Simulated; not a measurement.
# Ti2Cl2O2, HSE06: a self-consistent calculation at fixed positions

Program: an electronic-structure code (development build), plane waves with its own PAW datasets. The cell is strained, with displaced atoms. It was generated, and needn't be a real material.

## Input

Lengths are in Å, energies in eV and positions fractional. Keys for the starting density, mixing and convergence are left out.

```yaml
crystal:
  lattice:
    - [3.748626, 0.009987, -0.102855]
    - [0.008906, 3.466022, 0.01667]
    - [-0.217923, 0.039604, 8.371758]
  atoms:
    - { symbol: Ti, position: [0.003913, 0.498594, 0.118968], spin: 1.0 }
    - { symbol: Ti, position: [0.490528, 0.001153, 0.877711], spin: -1.0 }
    - { symbol: Cl, position: [0.015518, 0.003792, 0.319937] }
    - { symbol: Cl, position: [0.498315, 0.503702, 0.673639] }
    - { symbol: O, position: [0.999825, 0.999829, 0.930292] }
    - { symbol: O, position: [0.502474, 0.496743, 0.062825] }
kpoints:
  mp_grid: { grid: [5, 5, 2], shift: [0, 0, 0] }
magnetization:
  spin_polarized: true
scf:
  occupations: { method: fermi_dirac }
hamiltonian:
  pseudopotentials: { kind: paw }
  xc: hse06
basis:
  ecutwfc: 420
```

## Result

- Free energy: -8302.9869 eV per cell, -1383.8311 eV per atom (its zero depends on the PAW datasets)
- Energy extrapolated to zero smearing: -8302.9869 eV per cell
- Valence electrons: 50
- k-points at the start of the run: 26
- Spin: collinear
- Total spin moment of the cell: about 0.0 μB

Electrons near each atom are the smooth valence density's integral over a sphere (radii in Å: Ti 1.40, Cl 1.28, O 0.95). The spheres may overlap, only waves up to 11 Å⁻¹ are summed, and the values aren't ionic charges. The spin moments are the program's own, from other spheres that don't overlap.

| Atom | Electrons | Spin moment, μB |
|---|---|---|
| Ti 1 | 11.20 | 0.68 |
| Ti 2 | 11.21 | -0.68 |
| Cl 3 | 6.29 | 0.00 |
| Cl 4 | 6.28 | 0.00 |
| O 5 | 5.80 | 0.03 |
| O 6 | 5.80 | -0.03 |

Long-wave Fourier components of the smooth valence density, as its integral over the cell times exp(-iG·r), in electrons:

| h k l | d, Å | Re | Im |
|---|---|---|---|
| 0 0 1 | 8.362 | 20.8 | 0.29 |
| 0 0 2 | 4.181 | 2.00 | 0.07 |
| 1 0 0 | 3.745 | -0.01 | -1.08 |
| 1 0 -1 | 3.488 | 0.31 | 14.3 |
| 0 1 0 | 3.466 | 0.00 | -0.23 |
| 1 0 1 | 3.351 | 0.10 | -14.2 |
| 0 1 1 | 3.213 | -0.26 | 6.99 |
| 0 1 -1 | 3.191 | 0.17 | -7.33 |
| 1 0 -2 | 2.867 | -0.69 | 2.53 |
| 0 0 3 | 2.787 | 0.10 | 0.28 |
| 1 0 2 | 2.718 | 0.29 | -2.17 |
| 0 1 2 | 2.681 | -0.69 | 23.8 |
| 0 1 -2 | 2.656 | -0.75 | -23.7 |
| 1 1 0 | 2.551 | 0.74 | -0.56 |

This state isn't known to be the ground state. A hybrid can settle in a wrong state on a partly filled d or f shell, so these values are doubtful.
